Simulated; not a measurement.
# Ca8Ni7Ge8H8, a composed functional: a self-consistent calculation at fixed positions

Program: an electronic-structure code (development build), plane waves with its own PAW datasets. The cell is a crystal's, with a point defect. It was generated, and needn't be a real material.

## Input

Lengths are in Å, energies in eV and positions fractional. Keys for the starting density, mixing and convergence are left out.

```yaml
crystal:
  lattice:
    - [8.068893, 0.020739, 0.053047]
    - [0.020739, 8.072958, -0.003363]
    - [4.085907, 0.007107, 7.824825]
  atoms:
    - { symbol: Ca, position: [0.035765, 0.110235, 0.164365] }
    - { symbol: Ca, position: [0.041269, 0.629099, 0.144038] }
    - { symbol: Ca, position: [0.528173, 0.153318, 0.196709] }
    - { symbol: Ca, position: [0.531017, 0.627229, 0.176443] }
    - { symbol: Ca, position: [0.430074, 0.368418, 0.857911] }
    - { symbol: Ca, position: [0.42505, 0.877022, 0.857612] }
    - { symbol: Ca, position: [0.948506, 0.396257, 0.850887] }
    - { symbol: Ca, position: [0.938586, 0.893085, 0.845044] }
    - { symbol: Ni, position: [0.101324, 0.111661, 0.527259] }
    - { symbol: Ni, position: [0.136622, 0.592273, 0.487333] }
    - { symbol: Ni, position: [0.642682, 0.632299, 0.507643] }
    - { symbol: Ni, position: [0.365399, 0.362454, 0.50353] }
    - { symbol: Ni, position: [0.377387, 0.868105, 0.534314] }
    - { symbol: Ni, position: [0.850447, 0.383248, 0.497181] }
    - { symbol: Ni, position: [0.850033, 0.878389, 0.536496] }
    - { symbol: Ge, position: [0.306528, 0.134875, 0.665337] }
    - { symbol: Ge, position: [0.267943, 0.602267, 0.68026] }
    - { symbol: Ge, position: [0.813336, 0.132952, 0.647476] }
    - { symbol: Ge, position: [0.829344, 0.613582, 0.666845] }
    - { symbol: Ge, position: [0.215014, 0.349343, 0.32411] }
    - { symbol: Ge, position: [0.184258, 0.847605, 0.360272] }
    - { symbol: Ge, position: [0.69862, 0.372566, 0.362188] }
    - { symbol: Ge, position: [0.707189, 0.879028, 0.339486] }
    - { symbol: H, position: [0.34785, 0.134069, 0.026943] }
    - { symbol: H, position: [0.351304, 0.618522, 0.000558] }
    - { symbol: H, position: [0.912302, 0.09329, 0.98258] }
    - { symbol: H, position: [0.878132, 0.643922, 0.991512] }
    - { symbol: H, position: [0.136439, 0.352661, 0.013237] }
    - { symbol: H, position: [0.130969, 0.882441, 0.029363] }
    - { symbol: H, position: [0.608058, 0.399977, 0.009487] }
    - { symbol: H, position: [0.632225, 0.858968, 0.982665] }
kpoints:
  mp_grid: { grid: [3, 3, 3], shift: [0.5, 0.0, 0.0] }
magnetization:
  spin_polarized: false
scf:
  occupations: { method: fermi_dirac }
  lower_state_search: "off"
hamiltonian:
  pseudopotentials: { kind: paw }
  xc: { exchange: r2scan, correlation: pbe }
basis:
  ecutwfc: 500
```

## Result

- Free energy: -90046.0968 eV per cell, -2904.7128 eV per atom (its zero depends on the PAW datasets)
- Energy extrapolated to zero smearing: -90045.9244 eV per cell
- Valence electrons: 326
- k-points at the start of the run: 14
- Spin: not polarised

Electrons near each atom are the smooth valence density's integral over a sphere (radii in Å: Ca 1.40, Ni 1.38, Ge 1.40, H 0.66). The spheres may overlap, only waves up to 11 Å⁻¹ are summed, and the values aren't ionic charges.

| Atom | Electrons |
|---|---|
| Ca 1 | 8.47 |
| Ca 2 | 8.43 |
| Ca 3 | 8.40 |
| Ca 4 | 8.38 |
| Ca 5 | 8.41 |
| Ca 6 | 8.39 |
| Ca 7 | 8.43 |
| Ca 8 | 8.49 |
| Ni 9 | 17.93 |
| Ni 10 | 17.95 |
| Ni 11 | 17.65 |
| Ni 12 | 17.88 |
| Ni 13 | 17.61 |
| Ni 14 | 17.99 |
| Ni 15 | 17.79 |
| Ge 16 | 13.06 |
| Ge 17 | 13.08 |
| Ge 18 | 13.37 |
| Ge 19 | 13.18 |
| Ge 20 | 13.09 |
| Ge 21 | 13.03 |
| Ge 22 | 13.28 |
| Ge 23 | 12.96 |
| H 24 | 0.66 |
| H 25 | 0.67 |
| H 26 | 0.67 |
| H 27 | 0.67 |
| H 28 | 0.67 |
| H 29 | 0.69 |
| H 30 | 0.65 |
| H 31 | 0.65 |

Long-wave Fourier components of the smooth valence density, as the integral over the cell of the density times exp(-iG·r), in electrons:

| h k l | d, Å | Re | Im |
|---|---|---|---|
| 0 1 0 | 8.073 | -15.5 | 7.47 |
| 0 0 1 | 7.798 | -129 | 9.37 |
| 1 0 1 | 7.205 | -8.68 | 7.98 |
| 1 0 0 | 7.128 | 17.2 | -11.3 |
| 0 1 -1 | 5.611 | 14.3 | -10.8 |
| 0 1 1 | 5.606 | 7.55 | -2.06 |
| 1 1 1 | 5.387 | 4.84 | 10.1 |
| 1 -1 1 | 5.364 | -12.9 | -2.28 |
| 1 1 0 | 5.356 | -3.65 | -6.84 |
| 1 -1 0 | 5.330 | 18.4 | 0.18 |
| 1 0 2 | 4.396 | 9.32 | -8.13 |
| 1 0 -1 | 4.344 | -12.1 | -4.69 |
| 0 2 0 | 4.036 | 2.30 | 16.2 |
| 2 0 1 | 4.034 | -2.45 | -13.4 |

This state isn't known to be the ground state. Spin polarisation was switched off, and a magnetic state may lie much lower.
